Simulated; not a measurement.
# Cd2CoTeO6, r2SCAN +U: a self-consistent calculation at fixed positions

Program: an electronic-structure code (development build), plane waves with its own PAW datasets. The cell is a slab in vacuum. It was generated, and needn't be a real material.

## Input

Lengths are in Å, energies in eV and positions fractional. Keys for the starting density, mixing and convergence are left out.

```yaml
crystal:
  lattice:
    - [5.618889, 0.0, 0.0]
    - [2.983642, 4.777283, 0.0]
    - [0.0, 0.0, 20.56128769]
  atoms:
    - { symbol: Cd, position: [0.966557, 0.922175, 0.52276003] }
    - { symbol: Cd, position: [0.301269, 0.277166, 0.41339823] }
    - { symbol: Co, position: [0.329061, 0.239894, 0.58660177], spin: 3.0 }
    - { symbol: Te, position: [0.64342, 0.610789, 0.46916072] }
    - { symbol: O, position: [0.798064, 0.266237, 0.4188964] }
    - { symbol: O, position: [0.972955, 0.430146, 0.51952935] }
    - { symbol: O, position: [0.508101, 0.900223, 0.52185956] }
    - { symbol: O, position: [0.32838, 0.769189, 0.42027879] }
    - { symbol: O, position: [0.783018, 0.789714, 0.41684971] }
    - { symbol: O, position: [0.515593, 0.398838, 0.52320482] }
kpoints:
  mp_grid: { grid: [4, 4, 1], shift: [0.0, 0.5, 0.0] }
magnetization:
  spin_polarized: true
scf:
  occupations: { method: fermi_dirac, width: 0.0196 }
hamiltonian:
  pseudopotentials: { kind: paw }
  xc: r2scan
  hubbard:
    projectors: all-electron-ortho-atomic
    sites: [{ species: Co, l: d, u: 5.28, j: 0.89 }]
efield:
  axis: 3
  dipole_correction: true
  amplitude: -0.094
basis:
  ecutwfc: 500
```

## Result

- Free energy: -32061.1642 eV per cell, -3206.1164 eV per atom (its zero depends on the PAW datasets)
- Energy extrapolated to zero smearing: -32061.1627 eV per cell
- Valence electrons: 109
- k-points at the start of the run: 8
- Spin: collinear
- Total spin moment of the cell: about 4.0 μB

Electrons near each atom are the smooth valence density's integral over a sphere (radii in Å: Cd 1.40, Co 1.39, Te 1.40, O 0.95). The spheres may overlap, only waves up to 11 Å⁻¹ are summed, and the values aren't ionic charges. The spin moments are the program's own, from other spheres that don't overlap.

| Atom | Electrons | Spin moment, μB |
|---|---|---|
| Cd 1 | 18.30 | 0.00 |
| Cd 2 | 18.22 | 0.00 |
| Co 3 | 15.75 | 2.68 |
| Te 4 | 15.90 | 0.00 |
| O 5 | 5.57 | 0.31 |
| O 6 | 5.74 | 0.05 |
| O 7 | 5.87 | 0.04 |
| O 8 | 5.70 | 0.18 |
| O 9 | 5.65 | 0.00 |
| O 10 | 5.65 | 0.03 |

Eigenvalues of the Hubbard occupation matrices (spin up; spin down):

- Co 3 3d: 0.99 0.99 1.00 1.00 1.00; 0.03 0.06 0.06 1.00 1.00

Long-wave Fourier components of the smooth valence density, as its integral over the cell times exp(-iG·r), in electrons:

| h k l | d, Å | Re | Im |
|---|---|---|---|
| 0 0 1 | 20.561 | -99.7 | -8.16 |
| 0 0 2 | 10.281 | 75.1 | 13.2 |
| 0 0 3 | 6.854 | -42.7 | -13.0 |
| 0 0 4 | 5.140 | 11.9 | 7.51 |
| 1 1 0 | 4.920 | -15.3 | 6.22 |
| 1 1 1 | 4.785 | 7.90 | -4.85 |
| 1 1 -1 | 4.785 | 15.8 | -4.59 |
| 0 1 0 | 4.777 | -0.09 | -12.1 |
| 1 0 0 | 4.766 | -8.84 | -7.82 |
| 0 1 1 | 4.653 | 2.41 | 12.9 |
| 0 1 -1 | 4.653 | -2.58 | 4.33 |
| 1 0 1 | 4.643 | 9.60 | 6.57 |
| 1 0 -1 | 4.643 | 4.46 | 3.04 |
| 1 1 2 | 4.438 | 4.68 | 0.78 |

This state isn't known to be the ground state.
